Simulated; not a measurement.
# Yb2Cl2O4H4, PBE: a self-consistent calculation at fixed positions

Program: an electronic-structure code (development build), plane waves with its own PAW datasets. The cell is a known structure type with other elements put in, then strained and with its atoms displaced. It was generated, and needn't be a real material.

## Input

Lengths are in Å, energies in eV and positions fractional. Keys for the starting density, mixing and convergence are left out.

```yaml
crystal:
  lattice:
    - [5.717889, -0.097278, -0.04066]
    - [-0.059721, 3.596084, -0.009788]
    - [-2.38804, 0.023778, 6.011768]
  atoms:
    - { symbol: Yb, position: [0.313967, 0.273109, 0.13979] }
    - { symbol: Yb, position: [0.693388, 0.750397, 0.867921] }
    - { symbol: Cl, position: [0.257265, 0.775587, 0.438823] }
    - { symbol: Cl, position: [0.746559, 0.239183, 0.558655] }
    - { symbol: O, position: [0.099426, 0.721047, 0.906197] }
    - { symbol: O, position: [0.912945, 0.261972, 0.081944] }
    - { symbol: O, position: [0.565022, 0.716448, 0.150971] }
    - { symbol: O, position: [0.446397, 0.248424, 0.83388] }
    - { symbol: H, position: [0.059458, 0.769692, 0.764988] }
    - { symbol: H, position: [0.933526, 0.236087, 0.217695] }
    - { symbol: H, position: [0.674798, 0.731896, 0.306987] }
    - { symbol: H, position: [0.319123, 0.224373, 0.69124] }
kpoints:
  mp_grid: { grid: [4, 5, 3], shift: [0.5, 0.0, 0.5] }
magnetization:
  spin_polarized: false
scf:
  occupations: { method: fermi_dirac }
  lower_state_search: "off"
hamiltonian:
  pseudopotentials: { kind: paw }
  xc: pbe
basis:
  ecutwfc: 420
```

## Result

- Free energy: -32091.5052 eV per cell, -2674.2921 eV per atom (its zero depends on the PAW datasets)
- Energy extrapolated to zero smearing: -32091.2221 eV per cell
- Valence electrons: 90
- k-points at the start of the run: 30
- Spin: not polarised

Electrons near each atom are the smooth valence density's integral over a sphere (radii in Å: Yb 1.40, Cl 1.28, O 0.95, H 0.66). The spheres may overlap, only waves up to 11 Å⁻¹ are summed, and the values aren't ionic charges.

| Atom | Electrons |
|---|---|
| Yb 1 | 22.20 |
| Yb 2 | 22.18 |
| Cl 3 | 6.32 |
| Cl 4 | 6.31 |
| O 5 | 6.00 |
| O 6 | 6.05 |
| O 7 | 5.95 |
| O 8 | 5.95 |
| H 9 | 1.35 |
| H 10 | 1.45 |
| H 11 | 1.06 |
| H 12 | 1.14 |

Long-wave Fourier components of the smooth valence density, as its integral over the cell times exp(-iG·r), in electrons:

| h k l | d, Å | Re | Im |
|---|---|---|---|
| 0 0 1 | 5.995 | 32.3 | -0.09 |
| 1 0 0 | 5.297 | -16.0 | 0.38 |
| 1 0 -1 | 5.012 | 17.3 | 0.33 |
| 0 1 0 | 3.595 | -3.67 | -0.06 |
| 1 0 1 | 3.388 | -26.1 | 1.59 |
| 1 0 -2 | 3.168 | 26.6 | 1.17 |
| 0 1 -1 | 3.091 | 15.6 | -1.63 |
| 0 1 1 | 3.075 | -23.2 | 3.21 |
| 1 -1 0 | 3.021 | 22.8 | 1.15 |
| 0 0 2 | 2.997 | -0.69 | 0.14 |
| 1 -1 -1 | 2.959 | 19.6 | 4.34 |
| 1 1 0 | 2.929 | -21.0 | 2.15 |
| 1 1 -1 | 2.885 | -19.9 | 2.57 |
| 2 0 -1 | 2.851 | -18.2 | -0.31 |

This state isn't known to be the ground state.
